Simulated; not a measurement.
# Sr3Pb9, PBE: a self-consistent calculation at fixed positions

Program: an electronic-structure code (development build), plane waves with its own PAW datasets. The cell is a slab in vacuum. It was generated, and needn't be a real material.

## Input

Lengths are in Å, energies in eV and positions fractional. Keys for the starting density, mixing and convergence are left out.

```yaml
crystal:
  lattice:
    - [4.772795, 0.0, 0.0]
    - [0.014706, 4.856577, 0.0]
    - [0.0, 0.0, 22.616857]
  atoms:
    - { symbol: Sr, position: [0.007946, 0.960688, 0.047333] }
    - { symbol: Sr, position: [0.961859, 0.045946, 0.251511] }
    - { symbol: Sr, position: [0.987071, 0.001691, 0.478052] }
    - { symbol: Pb, position: [0.542647, 0.959934, 0.160065] }
    - { symbol: Pb, position: [0.500308, 0.940519, 0.366795] }
    - { symbol: Pb, position: [0.513974, 0.02626, 0.584941] }
    - { symbol: Pb, position: [0.539043, 0.475884, 0.063211] }
    - { symbol: Pb, position: [0.449861, 0.452669, 0.262077] }
    - { symbol: Pb, position: [0.471101, 0.439325, 0.483065] }
    - { symbol: Pb, position: [0.994931, 0.484861, 0.146594] }
    - { symbol: Pb, position: [0.026071, 0.499743, 0.372287] }
    - { symbol: Pb, position: [0.02151, 0.504416, 0.580601] }
kpoints:
  mp_grid: { grid: [4, 4, 1], shift: [0.0, 0.5, 0.0] }
magnetization:
  spin_polarized: false
scf:
  occupations: { method: fermi_dirac }
  lower_state_search: "off"
hamiltonian:
  pseudopotentials: { kind: paw }
  xc: pbe
basis:
  ecutwfc: 420
```

## Result

- Free energy: -117791.1365 eV per cell, -9815.9280 eV per atom (its zero depends on the PAW datasets)
- Energy extrapolated to zero smearing: -117791.0607 eV per cell
- Valence electrons: 156
- k-points at the start of the run: 8
- Spin: not polarised

Electrons near each atom are the smooth valence density's integral over a sphere (radii in Å: Sr 1.40, Pb 1.40). The spheres may overlap, only waves up to 11 Å⁻¹ are summed, and the values aren't ionic charges.

| Atom | Electrons |
|---|---|
| Sr 1 | 8.07 |
| Sr 2 | 8.19 |
| Sr 3 | 8.15 |
| Pb 4 | 12.14 |
| Pb 5 | 12.05 |
| Pb 6 | 12.00 |
| Pb 7 | 12.15 |
| Pb 8 | 12.10 |
| Pb 9 | 12.13 |
| Pb 10 | 12.17 |
| Pb 11 | 12.06 |
| Pb 12 | 12.03 |

Long-wave Fourier components of the smooth valence density, as its integral over the cell times exp(-iG·r), in electrons:

| h k l | d, Å | Re | Im |
|---|---|---|---|
| 0 0 1 | 22.617 | -29.6 | -63.8 |
| 0 0 2 | 11.308 | 18.8 | -28.5 |
| 0 0 3 | 7.539 | -11.6 | -1.96 |
| 0 0 4 | 5.654 | -12.7 | -22.0 |
| 0 1 0 | 4.857 | -11.5 | -5.07 |
| 1 0 0 | 4.773 | -10.2 | 0.22 |
| 0 1 1 | 4.748 | -0.28 | 9.65 |
| 0 1 -1 | 4.748 | 0.97 | -1.97 |
| 1 0 1 | 4.670 | 2.59 | 12.5 |
| 1 0 -1 | 4.670 | 1.01 | 1.30 |
| 0 0 5 | 4.523 | 9.60 | 5.34 |
| 0 1 2 | 4.463 | -6.62 | 1.40 |
| 0 1 -2 | 4.463 | -1.79 | -2.47 |
| 1 0 2 | 4.397 | 6.87 | 1.17 |

This state isn't known to be the ground state.
